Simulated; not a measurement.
# Rb4P6C, PBE: a self-consistent calculation at fixed positions

Program: an electronic-structure code (development build), plane waves with its own PAW datasets. The cell is a crystal's, with a point defect. It was generated, and needn't be a real material.

## Input

Lengths are in Å, energies in eV and positions fractional. Keys for the starting density, mixing and convergence are left out.

```yaml
crystal:
  lattice:
    - [-5.044878, 0.053651, 4.726362]
    - [4.959648, 0.160758, 4.635163]
    - [0.038645, 7.514196, 4.854824]
  atoms:
    - { symbol: Rb, position: [0.73321, 0.281154, 0.994645] }
    - { symbol: Rb, position: [0.275033, 0.699586, 0.010352] }
    - { symbol: Rb, position: [0.773454, 0.246021, 0.482268] }
    - { symbol: Rb, position: [0.253725, 0.73527, 0.496625] }
    - { symbol: P, position: [0.152573, 0.142446, 0.14198] }
    - { symbol: P, position: [0.278463, 0.260651, 0.856893] }
    - { symbol: P, position: [0.864558, 0.860444, 0.839847] }
    - { symbol: P, position: [0.71926, 0.730873, 0.15045] }
    - { symbol: P, position: [0.845747, 0.853826, 0.294727] }
    - { symbol: P, position: [0.173926, 0.132967, 0.704555] }
    - { symbol: C, position: [0.285655, 0.218298, 0.445126] }
kpoints:
  mp_grid: { grid: [3, 3, 3], shift: [0.5, 0.0, 0.5] }
magnetization:
  spin_polarized: false
scf:
  occupations: { method: fermi_dirac, width: 0.0271 }
  lower_state_search: "off"
hamiltonian:
  pseudopotentials: { kind: paw }
  xc: pbe
total_charge: 1
basis:
  ecutwfc: 420
```

## Result

- Free energy: -17858.1068 eV per cell, -1623.4643 eV per atom (its zero depends on the PAW datasets)
- Energy extrapolated to zero smearing: -17858.0970 eV per cell
- Valence electrons: 69
- k-points at the start of the run: 14
- Spin: not polarised

Electrons near each atom are the smooth valence density's integral over a sphere (radii in Å: Rb 1.40, P 1.39, C 1.06). The spheres may overlap, only waves up to 11 Å⁻¹ are summed, and the values aren't ionic charges.

| Atom | Electrons |
|---|---|
| Rb 1 | 7.45 |
| Rb 2 | 7.44 |
| Rb 3 | 7.44 |
| Rb 4 | 7.44 |
| P 5 | 4.51 |
| P 6 | 4.65 |
| P 7 | 4.38 |
| P 8 | 4.45 |
| P 9 | 4.45 |
| P 10 | 4.71 |
| C 11 | 3.22 |

Long-wave Fourier components of the smooth valence density, as its integral over the cell times exp(-iG·r), in electrons:

| h k l | d, Å | Re | Im |
|---|---|---|---|
| 0 0 1 | 7.400 | 4.23 | -2.42 |
| 1 0 1 | 6.297 | 5.28 | 3.28 |
| 0 1 1 | 6.271 | 3.24 | 3.00 |
| 1 0 0 | 6.206 | 5.63 | -4.01 |
| 0 1 0 | 6.044 | 5.84 | -3.60 |
| 1 -1 0 | 5.001 | -1.03 | 0.36 |
| 1 1 1 | 4.676 | -2.04 | 0.63 |
| 1 -1 -1 | 4.187 | 2.25 | 0.46 |
| 1 -1 1 | 4.101 | 4.34 | 0.31 |
| 0 1 2 | 4.082 | -3.84 | -2.76 |
| 1 0 2 | 4.049 | -6.18 | -2.83 |
| 1 1 2 | 4.039 | 13.8 | -1.09 |
| 1 0 -1 | 3.977 | -5.14 | 2.21 |
| 0 1 -1 | 3.897 | -6.03 | 1.82 |

This state isn't known to be the ground state.
